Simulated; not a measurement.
# BiN2Th2, HSE06: a self-consistent calculation at fixed positions

Program: an electronic-structure code (development build), plane waves with its own PAW datasets. The cell is strained, with displaced atoms. It was generated, and needn't be a real material.

## Input

Lengths are in Å, energies in eV and positions fractional. Keys for the starting density, mixing and convergence are left out.

```yaml
crystal:
  lattice:
    - [-0.023448, 4.041712, -0.009394]
    - [4.041087, -0.023448, -0.001177]
    - [2.010785, 2.024832, -6.798214]
  atoms:
    - { symbol: Bi, position: [0.013716, 0.997435, 0.996707] }
    - { symbol: "N", position: [0.271176, 0.734489, 0.50143] }
    - { symbol: "N", position: [0.749878, 0.243848, 0.497776] }
    - { symbol: Th, position: [0.314206, 0.365312, 0.302414] }
    - { symbol: Th, position: [0.656234, 0.656004, 0.687591] }
kpoints:
  mp_grid: { grid: [3, 3, 2], shift: [0, 0, 0] }
magnetization:
  spin_polarized: false
scf:
  occupations: { method: gaussian, width: 0.0147 }
hamiltonian:
  pseudopotentials: { kind: paw }
  xc: hse06
basis:
  ecutwfc: 420
```

## Result

The hybrid ran on the mesh above. Its free energy and density were then corrected to a 5×5×3 mesh, by adding the change that a PBE run showed between the two meshes.

- Free energy: -39646.8718 eV per cell, -7929.3744 eV per atom (its zero depends on the PAW datasets)
- Valence electrons: 49
- k-points at the start of the run: 10
- Spin: not polarised

Electrons near each atom are the smooth valence density's integral over a sphere (radii in Å: Bi 1.40, N 1.02, Th 1.40). The spheres may overlap, only waves up to 11 Å⁻¹ are summed, and the values aren't ionic charges.

| Atom | Electrons |
|---|---|
| Bi 1 | 12.97 |
| N 2 | 4.93 |
| N 3 | 4.93 |
| Th 4 | 8.57 |
| Th 5 | 8.59 |

Long-wave Fourier components of the smooth valence density, as the integral over the cell of the density times exp(-iG·r), in electrons:

| h k l | d, Å | Re | Im |
|---|---|---|---|
| 0 0 1 | 6.793 | -3.20 | 0.05 |
| 1 0 1 | 3.879 | 3.19 | -1.66 |
| 0 1 1 | 3.874 | 4.12 | 0.60 |
| 0 1 0 | 3.873 | 2.73 | 0.63 |
| 1 0 0 | 3.869 | 4.04 | -1.35 |
| 0 0 2 | 3.396 | 9.57 | -0.05 |
| 1 0 2 | 3.022 | 14.5 | 0.80 |
| 0 1 2 | 3.016 | 15.5 | 0.41 |
| 0 1 -1 | 3.014 | 15.6 | -0.73 |
| 1 0 -1 | 3.008 | 15.9 | -0.40 |
| 1 -1 0 | 2.874 | 7.56 | 1.27 |
| 1 1 1 | 2.841 | 7.46 | 0.00 |
| 1 -1 1 | 2.650 | 11.8 | -1.62 |
| 1 -1 -1 | 2.644 | 10.0 | -2.08 |

This state isn't known to be the ground state.
